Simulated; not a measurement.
# TiK7F8, r2SCAN: a self-consistent calculation at fixed positions

Program: an electronic-structure code (development build), plane waves with its own PAW datasets. The cell is a crystal's, with a point defect. It was generated, and needn't be a real material.

## Input

Lengths are in Å, energies in eV and positions fractional. Keys for the starting density, mixing and convergence are left out.

```yaml
crystal:
  lattice:
    - [0.0, 5.30648212, 5.30648212]
    - [5.30648212, 0.0, 5.30648212]
    - [5.30648212, 5.30648212, 0.0]
  atoms:
    - { symbol: Ti, position: [0.0, 0.0, 0.0], spin: 1.0 }
    - { symbol: K, position: [0.0, 0.0, 0.5] }
    - { symbol: K, position: [0.0, 0.5, 0.0] }
    - { symbol: K, position: [0.0, 0.5, 0.5] }
    - { symbol: K, position: [0.5, 0.0, 0.0] }
    - { symbol: K, position: [0.5, 0.0, 0.5] }
    - { symbol: K, position: [0.5, 0.5, 0.0] }
    - { symbol: K, position: [0.5, 0.5, 0.5] }
    - { symbol: F, position: [0.25, 0.25, 0.25] }
    - { symbol: F, position: [0.2482008, 0.2482008, 0.7517992] }
    - { symbol: F, position: [0.2482008, 0.7517992, 0.2482008] }
    - { symbol: F, position: [0.2482008, 0.7517992, 0.7517992] }
    - { symbol: F, position: [0.7517992, 0.2482008, 0.2482008] }
    - { symbol: F, position: [0.7517992, 0.2482008, 0.7517992] }
    - { symbol: F, position: [0.7517992, 0.7517992, 0.2482008] }
    - { symbol: F, position: [0.75, 0.75, 0.75] }
kpoints:
  mp_grid: { grid: [3, 3, 3], shift: [0.0, 0.0, 0.0] }
magnetization:
  spin_polarized: true
scf:
  occupations: { method: gaussian, width: 0.0243 }
hamiltonian:
  pseudopotentials: { kind: paw }
  xc: r2scan
basis:
  ecutwfc: 500
total_charge: 2
```

## Result

- Free energy: -19808.5355 eV per cell, -1238.0335 eV per atom (its zero depends on the PAW datasets)
- Energy extrapolated to zero smearing: -19808.5341 eV per cell
- Valence electrons: 129
- k-points at the start of the run: 14 (the crystal's symmetry wasn't imposed)
- Spin: collinear
- Total spin moment of the cell: about 1.0 μB

Electrons near each atom are the smooth valence density's integral over a sphere (radii in Å: Ti 1.40, K 1.40, F 0.96). The spheres may overlap, only waves up to 11 Å⁻¹ are summed, and the values aren't ionic charges. The spin moments are the program's own, from other spheres that don't overlap.

| Atom | Electrons | Spin moment, μB |
|---|---|---|
| Ti 1 | 9.82 | 1.07 |
| K 2 | 7.85 | 0.00 |
| K 3 | 7.85 | 0.00 |
| K 4 | 7.85 | 0.00 |
| K 5 | 7.85 | 0.00 |
| K 6 | 7.85 | 0.00 |
| K 7 | 7.85 | 0.00 |
| K 8 | 7.82 | 0.00 |
| F 9 | 6.69 | -0.04 |
| F 10 | 6.65 | -0.03 |
| F 11 | 6.65 | -0.02 |
| F 12 | 6.65 | -0.03 |
| F 13 | 6.65 | -0.03 |
| F 14 | 6.65 | -0.02 |
| F 15 | 6.65 | -0.03 |
| F 16 | 6.69 | -0.04 |

Long-wave Fourier components of the smooth valence density, as its integral over the cell times exp(-iG·r), in electrons:

| h k l | d, Å | Re | Im |
|---|---|---|---|
| 0 0 1 | 6.127 | 2.78 | 0.00 |
| 0 1 0 | 6.127 | 2.80 | 0.00 |
| 1 0 0 | 6.127 | 2.78 | 0.00 |
| 1 1 1 | 6.127 | 2.80 | 0.00 |
| 0 1 1 | 5.306 | 1.95 | 0.00 |
| 1 0 1 | 5.306 | 1.88 | 0.00 |
| 1 1 0 | 5.306 | 1.95 | 0.00 |
| 0 1 -1 | 3.752 | 2.13 | 0.00 |
| 1 0 -1 | 3.752 | 2.11 | 0.00 |
| 1 1 2 | 3.752 | 2.13 | 0.00 |
| 1 2 1 | 3.752 | 2.25 | 0.00 |
| 1 -1 0 | 3.752 | 2.13 | 0.00 |
| 2 1 1 | 3.752 | 2.13 | 0.00 |
| 0 1 2 | 3.200 | 1.83 | 0.00 |

This state isn't known to be the ground state.
